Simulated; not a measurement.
# Ge6Mn6Sc, PBE +U: a self-consistent calculation at fixed positions

Program: an electronic-structure code (development build), plane waves with its own PAW datasets. The cell is a slab in vacuum. It was generated, and needn't be a real material.

## Input

Lengths are in Å, energies in eV and positions fractional. Keys for the starting density, mixing and convergence are left out.

```yaml
crystal:
  lattice:
    - [5.016587, 0.0, 0.0]
    - [0.012393, -8.017001, 0.0]
    - [0.0, 0.0, 15.997084]
  atoms:
    - { symbol: Ge, position: [0.895042, 0.167786, 0.050118] }
    - { symbol: Ge, position: [0.922469, 0.827804, 0.052321] }
    - { symbol: Mn, position: [0.683178, 0.248341, 0.185786], spin: 4.5 }
    - { symbol: Mn, position: [0.42079, 0.256046, 0.0438], spin: -4.5 }
    - { symbol: Mn, position: [0.183465, 0.24852, 0.192511], spin: -4.5 }
    - { symbol: Mn, position: [0.187219, 0.749922, 0.190707], spin: -4.5 }
    - { symbol: Mn, position: [0.423725, 0.746248, 0.049744], spin: -4.5 }
    - { symbol: Mn, position: [0.682147, 0.739972, 0.193168], spin: 4.5 }
    - { symbol: Sc, position: [0.90608, 0.49387, 0.049515] }
    - { symbol: Ge, position: [0.422612, 0.997135, 0.13974] }
    - { symbol: Ge, position: [0.938693, 0.998337, 0.239111] }
    - { symbol: Ge, position: [0.438602, 0.499853, 0.140823] }
    - { symbol: Ge, position: [0.928747, 0.491943, 0.239591] }
kpoints:
  mp_grid: { grid: [4, 3, 1], shift: [0.0, 0.0, 0.0] }
magnetization:
  spin_polarized: true
scf:
  occupations: { method: fermi_dirac }
hamiltonian:
  pseudopotentials: { kind: paw }
  xc: pbe
  hubbard:
    sites: [{ species: Mn, l: d, u_eff: 2.95 }]
    projectors: all-electron-ortho-atomic
basis:
  ecutwfc: 420
```

## Result

- Free energy: -51284.2399 eV per cell, -3944.9415 eV per atom (its zero depends on the PAW datasets)
- Energy extrapolated to zero smearing: -51284.1055 eV per cell
- Valence electrons: 185
- k-points at the start of the run: 7
- Spin: collinear
- Total spin moment of the cell: about -8.9 μB

Electrons near each atom are the smooth valence density's integral over a sphere (radii in Å: Ge 1.40, Mn 1.40, Sc 1.40). The spheres may overlap, only waves up to 11 Å⁻¹ are summed, and the values aren't ionic charges. The spin moments are the program's own, from other spheres that don't overlap.

| Atom | Electrons | Spin moment, μB |
|---|---|---|
| Ge 1 | 13.06 | 0.02 |
| Ge 2 | 13.03 | 0.05 |
| Mn 3 | 14.74 | 3.47 |
| Mn 4 | 14.26 | -3.99 |
| Mn 5 | 14.63 | -3.63 |
| Mn 6 | 14.68 | -3.62 |
| Mn 7 | 14.36 | -3.91 |
| Mn 8 | 14.65 | 3.55 |
| Sc 9 | 9.62 | 0.02 |
| Ge 10 | 13.29 | 0.03 |
| Ge 11 | 12.98 | 0.00 |
| Ge 12 | 13.44 | 0.02 |
| Ge 13 | 13.07 | 0.00 |

Long-wave Fourier components of the smooth valence density, as its integral over the cell times exp(-iG·r), in electrons:

| h k l | d, Å | Re | Im |
|---|---|---|---|
| 0 0 1 | 15.997 | 105 | -124 |
| 0 1 0 | 8.017 | 1.24 | -0.53 |
| 0 0 2 | 7.998 | -19.9 | -105 |
| 0 1 1 | 7.167 | 2.13 | -0.73 |
| 0 1 -1 | 7.167 | 1.35 | -0.74 |
| 0 1 2 | 5.662 | 2.61 | -2.10 |
| 0 1 -2 | 5.662 | 1.78 | 0.02 |
| 0 0 3 | 5.332 | -37.9 | -12.6 |
| 1 0 0 | 5.017 | 4.46 | 5.22 |
| 1 0 1 | 4.787 | -4.67 | -6.87 |
| 1 0 -1 | 4.787 | -12.0 | 6.50 |
| 0 1 3 | 4.440 | 1.88 | -3.36 |
| 0 1 -3 | 4.440 | 1.14 | 1.28 |
| 1 1 0 | 4.256 | 6.15 | -0.76 |

A later search on this cell and these settings reached a state 11 meV per atom lower, so the state above isn't the ground state.
